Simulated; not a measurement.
# Ni4Hg4, PBE: a self-consistent calculation at fixed positions

Program: an electronic-structure code (development build), plane waves with its own PAW datasets. The cell is strained, with displaced atoms. It was generated, and needn't be a real material.

## Input

Lengths are in Å, energies in eV and positions fractional. Keys for the starting density, mixing and convergence are left out.

```yaml
crystal:
  lattice:
    - [2.934299, -0.049479, -3.09344]
    - [-0.08473, 6.127215, 0.013525]
    - [2.994291, -0.035251, 3.150471]
  atoms:
    - { symbol: Ni, position: [0.985472, 0.24569, 0.506779] }
    - { symbol: Ni, position: [0.973449, 0.748118, 0.473703] }
    - { symbol: Ni, position: [0.49196, 0.260265, 0.989673] }
    - { symbol: Ni, position: [0.503227, 0.739473, 0.987248] }
    - { symbol: Hg, position: [0.009671, 0.013603, 0.010566] }
    - { symbol: Hg, position: [0.96371, 0.457136, 0.006928] }
    - { symbol: Hg, position: [0.485223, 0.996402, 0.467871] }
    - { symbol: Hg, position: [0.457766, 0.521462, 0.483887] }
kpoints:
  mp_grid: { grid: [4, 3, 4], shift: [0.5, 0.5, 0.0] }
magnetization:
  spin_polarized: false
scf:
  occupations: { method: fermi_dirac }
  lower_state_search: "off"
hamiltonian:
  pseudopotentials: { kind: paw }
  xc: pbe
basis:
  ecutwfc: 420
```

## Result

- Free energy: -78609.5746 eV per cell, -9826.1968 eV per atom (its zero depends on the PAW datasets)
- Energy extrapolated to zero smearing: -78609.4927 eV per cell
- Valence electrons: 152
- k-points at the start of the run: 24
- Spin: not polarised

Electrons near each atom are the smooth valence density's integral over a sphere (radii in Å: Ni 1.38, Hg 1.40). The spheres may overlap, only waves up to 11 Å⁻¹ are summed, and the values aren't ionic charges.

| Atom | Electrons |
|---|---|
| Ni 1 | 17.85 |
| Ni 2 | 17.74 |
| Ni 3 | 17.92 |
| Ni 4 | 17.70 |
| Hg 5 | 18.91 |
| Hg 6 | 19.02 |
| Hg 7 | 18.90 |
| Hg 8 | 18.95 |

Long-wave Fourier components of the smooth valence density, as its integral over the cell times exp(-iG·r), in electrons:

| h k l | d, Å | Re | Im |
|---|---|---|---|
| 0 1 0 | 6.125 | -1.20 | -3.42 |
| 0 0 1 | 4.340 | 0.49 | -6.10 |
| 1 0 0 | 4.257 | -0.08 | 0.58 |
| 0 1 -1 | 3.570 | -4.46 | -5.15 |
| 1 -1 0 | 3.535 | 3.21 | 5.60 |
| 0 1 1 | 3.513 | 1.22 | -8.77 |
| 1 1 0 | 3.458 | 1.51 | -8.53 |
| 1 0 -1 | 3.122 | -4.61 | 3.96 |
| 0 2 0 | 3.063 | -6.56 | 0.43 |
| 1 0 1 | 2.963 | -5.66 | 1.27 |
| 1 -1 -1 | 2.787 | 4.76 | -4.06 |
| 1 1 -1 | 2.776 | 0.25 | -8.47 |
| 1 -1 1 | 2.697 | -0.39 | -2.39 |
| 1 1 1 | 2.638 | 4.92 | -5.48 |

This state isn't known to be the ground state.
